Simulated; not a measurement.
# Al2F2O8, a composed functional: a self-consistent calculation at fixed positions

Program: an electronic-structure code (development build), plane waves with its own PAW datasets. The cell is a known structure type with other elements put in, at an estimated volume, with no exact symmetry. It was generated, and needn't be a real material.

## Input

Lengths are in Å, energies in eV and positions fractional. Keys for the starting density, mixing and convergence are left out.

```yaml
crystal:
  lattice:
    - [4.76111669, -0.01229915, 0.03539782]
    - [-2.36181, 4.31153712, 0.05074959]
    - [0.05784084, 0.12838771, 8.16501358]
  atoms:
    - { symbol: Al, position: [0.353395, 0.633276, 0.062705] }
    - { symbol: Al, position: [0.630595, 0.353371, 0.566256] }
    - { symbol: F, position: [0.322316, 0.704686, 0.439449] }
    - { symbol: F, position: [0.679004, 0.286104, 0.934823] }
    - { symbol: O, position: [0.339658, 0.670576, 0.259927] }
    - { symbol: O, position: [0.668625, 0.328632, 0.764046] }
    - { symbol: O, position: [0.53401, 0.970264, 0.974712] }
    - { symbol: O, position: [0.455012, 0.016734, 0.477413] }
    - { symbol: O, position: [0.999048, 0.448476, 0.988946] }
    - { symbol: O, position: [0.986171, 0.549536, 0.484636] }
    - { symbol: O, position: [0.532577, 0.435376, 0.027391] }
    - { symbol: O, position: [0.465961, 0.553816, 0.525462] }
kpoints:
  mp_grid: { grid: [4, 4, 3], shift: [0.5, 0.0, 0.5] }
magnetization:
  spin_polarized: false
scf:
  occupations: { method: fermi_dirac, width: 0.1389 }
  lower_state_search: "off"
hamiltonian:
  pseudopotentials: { kind: paw }
  xc: { exchange: slater, correlation: pbe }
basis:
  ecutwfc: 420
```

## Result

- Free energy: -6902.1349 eV per cell, -575.1779 eV per atom (its zero depends on the PAW datasets)
- Energy extrapolated to zero smearing: -6902.0779 eV per cell
- Valence electrons: 68
- k-points at the start of the run: 24
- Spin: not polarised

Electrons near each atom are the smooth valence density's integral over a sphere (radii in Å: Al 1.40, F 0.96, O 0.95). The spheres may overlap, only waves up to 11 Å⁻¹ are summed, and the values aren't ionic charges.

| Atom | Electrons |
|---|---|
| Al 1 | 6.38 |
| Al 2 | 6.34 |
| F 3 | 7.12 |
| F 4 | 7.19 |
| O 5 | 5.72 |
| O 6 | 5.81 |
| O 7 | 5.85 |
| O 8 | 5.82 |
| O 9 | 5.80 |
| O 10 | 5.77 |
| O 11 | 5.78 |
| O 12 | 5.84 |

Long-wave Fourier components of the smooth valence density, as its integral over the cell times exp(-iG·r), in electrons:

| h k l | d, Å | Re | Im |
|---|---|---|---|
| 0 0 1 | 8.161 | 0.11 | 0.03 |
| 0 1 0 | 4.304 | -18.7 | -0.09 |
| 1 0 0 | 4.168 | -21.2 | 0.18 |
| 1 -1 0 | 4.163 | -24.6 | -0.15 |
| 0 0 2 | 4.081 | 28.5 | 9.12 |
| 0 1 1 | 3.858 | 13.0 | -13.8 |
| 0 1 -1 | 3.758 | -12.3 | -14.4 |
| 1 0 1 | 3.755 | -12.7 | 12.1 |
| 1 -1 -1 | 3.713 | -10.5 | -3.08 |
| 1 -1 1 | 3.705 | 9.43 | -3.90 |
| 1 0 -1 | 3.671 | 12.5 | 12.1 |
| 0 1 2 | 3.009 | -5.55 | 2.14 |
| 1 0 2 | 2.958 | -6.70 | -1.62 |
| 1 -1 -2 | 2.918 | -9.39 | 11.3 |

This state isn't known to be the ground state.
